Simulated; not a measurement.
# Ge6La3, PBE: a self-consistent calculation at fixed positions

Program: an electronic-structure code (development build), plane waves with its own PAW datasets. The cell is a known structure type with other elements put in, at an estimated volume. It was generated, and needn't be a real material.

## Input

Lengths are in Å, energies in eV and positions fractional. Keys for the starting density, mixing and convergence are left out.

```yaml
crystal:
  lattice:
    - [2.683238, 4.647501, 0.0]
    - [-2.683238, 4.647501, 0.0]
    - [0.0, 0.0, 7.31397]
  atoms:
    - { symbol: Ge, position: [0.164, 0.164, 0.5] }
    - { symbol: Ge, position: [0.836, 0.328, 0.83333] }
    - { symbol: Ge, position: [0.672, 0.164, 0.16667] }
    - { symbol: Ge, position: [0.836, 0.836, 0.5] }
    - { symbol: Ge, position: [0.164, 0.672, 0.83333] }
    - { symbol: Ge, position: [0.328, 0.836, 0.16667] }
    - { symbol: La, position: [0.5, 0.5, 0.5] }
    - { symbol: La, position: [0.5, 0.0, 0.83333] }
    - { symbol: La, position: [0.0, 0.5, 0.16667] }
kpoints:
  mp_grid: { grid: [4, 4, 3], shift: [0.0, 0.0, 0.0] }
magnetization:
  spin_polarized: false
scf:
  occupations: { method: gaussian, width: 0.0608 }
  lower_state_search: "off"
hamiltonian:
  pseudopotentials: { kind: paw }
  xc: pbe
basis:
  ecutwfc: 420
```

## Result

- Free energy: -44520.9081 eV per cell, -4946.7676 eV per atom (its zero depends on the PAW datasets)
- Energy extrapolated to zero smearing: -44520.8980 eV per cell
- Valence electrons: 117
- k-points at the start of the run: 8
- Spin: not polarised

Electrons near each atom are the smooth valence density's integral over a sphere (radii in Å: Ge 1.40, La 1.40). The spheres may overlap, only waves up to 11 Å⁻¹ are summed, and the values aren't ionic charges.

| Atom | Electrons |
|---|---|
| Ge 1 | 12.95 |
| Ge 2 | 12.95 |
| Ge 3 | 12.95 |
| Ge 4 | 12.95 |
| Ge 5 | 12.95 |
| Ge 6 | 12.95 |
| La 7 | 8.52 |
| La 8 | 8.52 |
| La 9 | 8.52 |

Long-wave Fourier components of the smooth valence density, as its integral over the cell times exp(-iG·r), in electrons:

| h k l | d, Å | Re | Im |
|---|---|---|---|
| 1 1 0 | 4.647 | 6.11 | 0.00 |
| 0 1 0 | 4.647 | 6.11 | 0.00 |
| 1 0 0 | 4.647 | 6.11 | 0.00 |
| 1 1 1 | 3.923 | 9.93 | 0.00 |
| 1 1 -1 | 3.923 | 9.93 | 0.00 |
| 0 1 1 | 3.923 | -4.96 | -8.60 |
| 0 1 -1 | 3.923 | -4.96 | 8.60 |
| 1 0 1 | 3.923 | -4.96 | 8.60 |
| 1 0 -1 | 3.923 | -4.96 | -8.60 |
| 1 1 2 | 2.874 | -11.3 | 0.00 |
| 1 1 -2 | 2.874 | -11.3 | 0.00 |
| 0 1 2 | 2.874 | 5.63 | -9.74 |
| 0 1 -2 | 2.874 | 5.63 | 9.74 |
| 1 0 2 | 2.874 | 5.63 | 9.74 |

This state isn't known to be the ground state.
